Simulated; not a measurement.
# CuEr, PBE: a self-consistent calculation at fixed positions

Program: an electronic-structure code (development build), plane waves with its own PAW datasets. The cell is strained, with displaced atoms. It was generated, and needn't be a real material.

## Input

Lengths are in Å, energies in eV and positions fractional. Keys for the starting density, mixing and convergence are left out.

```yaml
crystal:
  lattice:
    - [3.295874, -0.025933, 0.004463]
    - [-0.025933, 3.403746, 0.017745]
    - [0.004463, 0.017745, 3.338296]
  atoms:
    - { symbol: Cu, position: [0.99406, 0.002067, 0.029994] }
    - { symbol: Er, position: [0.497368, 0.493423, 0.489856] }
kpoints:
  mp_grid: { grid: [6, 5, 5], shift: [0.5, 0.5, 0.5] }
magnetization:
  spin_polarized: false
scf:
  occupations: { method: fermi_dirac }
  lower_state_search: "off"
hamiltonian:
  pseudopotentials: { kind: paw }
  xc: pbe
basis:
  ecutwfc: 420
```

## Result

- Free energy: -18711.5653 eV per cell, -9355.7826 eV per atom (its zero depends on the PAW datasets)
- Energy extrapolated to zero smearing: -18711.3048 eV per cell
- Valence electrons: 41
- k-points at the start of the run: 75
- Spin: not polarised

Electrons near each atom are the smooth valence density's integral over a sphere (radii in Å: Cu 1.40, Er 1.40). The spheres may overlap, only waves up to 11 Å⁻¹ are summed, and the values aren't ionic charges.

| Atom | Electrons |
|---|---|
| Cu 1 | 18.57 |
| Er 2 | 20.12 |

Long-wave Fourier components of the smooth valence density, as the integral over the cell of the density times exp(-iG·r), in electrons:

| h k l | d, Å | Re | Im |
|---|---|---|---|
| 0 1 0 | 3.403 | -0.29 | -0.85 |
| 0 0 1 | 3.338 | -0.49 | -3.86 |
| 1 0 0 | 3.296 | -0.23 | 0.31 |
| 0 1 1 | 2.396 | 24.8 | -1.29 |
| 1 -1 0 | 2.386 | 25.1 | 0.34 |
| 0 1 -1 | 2.371 | 24.8 | 1.96 |
| 1 1 0 | 2.349 | 24.8 | 1.01 |
| 1 0 1 | 2.349 | 24.6 | -0.95 |
| 1 0 -1 | 2.342 | 24.4 | 2.28 |
| 1 -1 -1 | 1.946 | 0.77 | 3.50 |
| 1 -1 1 | 1.936 | 0.96 | -1.90 |
| 1 1 1 | 1.930 | 0.99 | -2.99 |
| 1 1 -1 | 1.913 | 0.85 | 2.36 |
| 0 2 0 | 1.702 | 18.1 | 0.42 |

This state isn't known to be the ground state. Spin polarisation was switched off, and a magnetic state may lie much lower.
